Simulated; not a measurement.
# Mo2Ge2Al2, PBE: a self-consistent calculation at fixed positions

Program: an electronic-structure code (development build), plane waves with its own PAW datasets. The cell is a known structure type with other elements put in, then strained and with its atoms displaced. It was generated, and needn't be a real material.

## Input

Lengths are in Å, energies in eV and positions fractional. Keys for the starting density, mixing and convergence are left out.

```yaml
crystal:
  lattice:
    - [4.125351, 0.070282, -0.017913]
    - [0.070282, 4.037814, -0.075478]
    - [-0.03195, -0.134625, 7.54268]
  atoms:
    - { symbol: Mo, position: [0.213337, 0.25345, 0.612179] }
    - { symbol: Mo, position: [0.724982, 0.738186, 0.376562] }
    - { symbol: Ge, position: [0.163418, 0.26532, 0.220641] }
    - { symbol: Ge, position: [0.779301, 0.725481, 0.832925] }
    - { symbol: Al, position: [0.669405, 0.242788, 0.979843] }
    - { symbol: Al, position: [0.253321, 0.716388, 0.026456] }
kpoints:
  mp_grid: { grid: [5, 5, 3], shift: [0.0, 0.0, 0.0] }
magnetization:
  spin_polarized: false
scf:
  occupations: { method: fermi_dirac }
  lower_state_search: "off"
hamiltonian:
  pseudopotentials: { kind: paw }
  xc: pbe
basis:
  ecutwfc: 420
```

## Result

- Free energy: -19570.0706 eV per cell, -3261.6784 eV per atom (its zero depends on the PAW datasets)
- Energy extrapolated to zero smearing: -19569.9306 eV per cell
- Valence electrons: 62
- k-points at the start of the run: 38
- Spin: not polarised

Electrons near each atom are the smooth valence density's integral over a sphere (radii in Å: Mo 1.40, Ge 1.40, Al 1.40). The spheres may overlap, only waves up to 11 Å⁻¹ are summed, and the values aren't ionic charges.

| Atom | Electrons |
|---|---|
| Mo 1 | 12.05 |
| Mo 2 | 12.07 |
| Ge 3 | 13.00 |
| Ge 4 | 13.16 |
| Al 5 | 2.31 |
| Al 6 | 2.31 |

Long-wave Fourier components of the smooth valence density, as its integral over the cell times exp(-iG·r), in electrons:

| h k l | d, Å | Re | Im |
|---|---|---|---|
| 0 0 1 | 7.539 | -5.13 | -2.25 |
| 1 0 0 | 4.123 | 8.00 | 1.45 |
| 0 1 0 | 4.034 | -3.97 | -0.09 |
| 0 0 2 | 3.769 | -11.8 | 5.50 |
| 1 0 -1 | 3.629 | 7.27 | 5.23 |
| 0 1 -1 | 3.612 | 6.59 | 3.76 |
| 1 0 1 | 3.606 | -5.45 | 2.31 |
| 0 1 1 | 3.504 | -7.70 | 3.67 |
| 1 1 0 | 2.934 | -31.9 | -6.76 |
| 1 -1 0 | 2.836 | 29.7 | 4.78 |
| 0 1 -2 | 2.805 | 26.5 | 4.21 |
| 1 0 -2 | 2.793 | 19.4 | 4.76 |
| 1 0 2 | 2.772 | -29.7 | -1.19 |
| 1 1 -1 | 2.764 | 8.77 | 1.36 |

This state isn't known to be the ground state.
